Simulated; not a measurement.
# CH2, r2SCAN: a self-consistent calculation at fixed positions

Program: an electronic-structure code (development build), plane waves with its own PAW datasets. The system is an isolated atom, molecule or cluster in a periodic box.

## Input

Lengths are in Å, energies in eV and positions fractional. Keys for the starting density, mixing and convergence are left out.

```yaml
crystal:
  lattice:
    - [10.718752, 0.0, 0.0]
    - [0.0, 10.273423, 0.0]
    - [0.0, 0.0, 10.289921]
  atoms:
    - { symbol: C, position: [0.514512242, 0.479903335, 0.551803622], spin: 2.0 }
    - { symbol: H, position: [0.542966342, 0.448489493, 0.448196378] }
    - { symbol: H, position: [0.457033658, 0.551510507, 0.544329774] }
kpoints:
  mp_grid: { grid: [1, 1, 1], shift: [0.0, 0.0, 0.0] }
magnetization:
  spin_polarized: true
scf:
  occupations: { method: gaussian, width: 0.0142 }
hamiltonian:
  pseudopotentials: { kind: paw }
  xc: r2scan
basis:
  ecutwfc: 500
```

## Result

- Free energy: -279.1250 eV per cell, -93.0417 eV per atom (its zero depends on the PAW datasets)
- Energy extrapolated to zero smearing: -279.1250 eV per cell
- Valence electrons: 6
- k-points at the start of the run: 1
- Spin: collinear
- Total spin moment of the cell: about 2.0 μB

Electrons near each atom are the smooth valence density's integral over a sphere (radii in Å: C 1.06, H 0.66). The spheres may overlap, only waves up to 11 Å⁻¹ are summed, and the values aren't ionic charges. The spin moments are the program's own, from other spheres that don't overlap.

| Atom | Electrons | Spin moment, μB |
|---|---|---|
| C 1 | 3.84 | 0.27 |
| H 2 | 0.79 | 0.01 |
| H 3 | 1.05 | 0.01 |

Long-wave Fourier components of the smooth valence density, as its integral over the cell times exp(-iG·r), in electrons:

| h k l | d, Å | Re | Im |
|---|---|---|---|
| 1 0 0 | 10.719 | -5.65 | 0.37 |
| 0 0 1 | 10.290 | -5.44 | 1.23 |
| 0 1 0 | 10.273 | -5.59 | -0.51 |
| 1 0 1 | 7.423 | 5.16 | -1.49 |
| 1 0 -1 | 7.423 | 5.11 | 0.83 |
| 1 1 0 | 7.417 | 5.44 | 0.13 |
| 1 -1 0 | 7.417 | 5.11 | -0.83 |
| 0 1 1 | 7.270 | 5.07 | -0.69 |
| 0 1 -1 | 7.270 | 5.09 | 1.61 |
| 1 1 1 | 6.017 | -4.96 | 0.98 |
| 1 1 -1 | 6.017 | -4.94 | -1.22 |
| 1 -1 1 | 6.017 | -4.67 | 1.83 |
| 1 -1 -1 | 6.017 | -4.61 | -0.34 |
| 2 0 0 | 5.359 | 4.74 | -0.62 |

This state isn't known to be the ground state.
